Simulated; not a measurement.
# Ti2O4, ωPBEh: a self-consistent calculation at fixed positions

Program: an electronic-structure code (development build), plane waves with its own PAW datasets. The cell is strained, with displaced atoms. It was generated, and needn't be a real material.

## Input

Lengths are in Å, energies in eV and positions fractional. Keys for the starting density, mixing and convergence are left out.

```yaml
crystal:
  lattice:
    - [-1.88677849, 1.89234275, 4.74647138]
    - [1.88846012, -1.88128041, 4.74274277]
    - [1.88736506, 1.88186698, -4.74207437]
  atoms:
    - { symbol: Ti, position: [0.99037119, 0.01615021, 0.00453874], spin: 1.0 }
    - { symbol: Ti, position: [0.75951743, 0.22959492, 0.51137955], spin: 1.0 }
    - { symbol: O, position: [0.1779309, 0.1911147, 0.02978204] }
    - { symbol: O, position: [0.91144933, 0.41790931, 0.47279525] }
    - { symbol: O, position: [0.56484368, 0.09101903, 0.51884301] }
    - { symbol: O, position: [0.79309704, 0.85269122, 0.01493326] }
kpoints:
  mp_grid: { grid: [3, 3, 4], shift: [0, 0, 0] }
magnetization:
  spin_polarized: true
scf:
  occupations: { method: fermi_dirac, width: 0.0152 }
hamiltonian:
  pseudopotentials: { kind: paw }
  xc: wpbeh
basis:
  ecutwfc: 420
```

## Result

The hybrid ran on the mesh above. Its free energy and density were then corrected to a 5×5×7 mesh, by adding the change that a PBE run showed between the two meshes.

- Free energy: -7274.0361 eV per cell, -1212.3393 eV per atom (its zero depends on the PAW datasets)
- Valence electrons: 48
- k-points at the start of the run: 19
- Spin: collinear, with every site's spin moment under 0.01 μB

Electrons near each atom are the smooth valence density's integral over a sphere (radii in Å: Ti 1.40, O 0.95). The spheres may overlap, only waves up to 11 Å⁻¹ are summed, and the values aren't ionic charges.

| Atom | Electrons |
|---|---|
| Ti 1 | 13.20 |
| Ti 2 | 13.01 |
| O 3 | 6.06 |
| O 4 | 5.88 |
| O 5 | 6.04 |
| O 6 | 5.91 |

Long-wave Fourier components of the smooth valence density, as its integral over the cell times exp(-iG·r), in electrons:

| h k l | d, Å | Re | Im |
|---|---|---|---|
| 1 1 -1 | 4.745 | 0.43 | -1.85 |
| 1 0 0 | 3.510 | 11.5 | 13.3 |
| 0 1 0 | 3.509 | 13.5 | -14.4 |
| 1 0 -1 | 3.508 | 11.9 | -9.56 |
| 0 1 -1 | 3.504 | 11.8 | 11.0 |
| 0 0 1 | 2.670 | 0.02 | -1.09 |
| 1 -1 0 | 2.669 | -0.21 | 3.31 |
| 2 1 -1 | 2.427 | -1.61 | 0.56 |
| 1 2 -1 | 2.425 | -3.47 | -2.35 |
| 2 1 -2 | 2.424 | -1.66 | -3.43 |
| 1 2 -2 | 2.421 | 0.43 | 0.59 |
| 2 2 -2 | 2.372 | 7.87 | 1.01 |
| 1 1 0 | 2.329 | 2.83 | 0.20 |
| 2 0 -1 | 2.328 | 1.32 | -1.73 |

This state isn't known to be the ground state. A hybrid can settle in a wrong state on a partly filled d or f shell, so these values are doubtful.
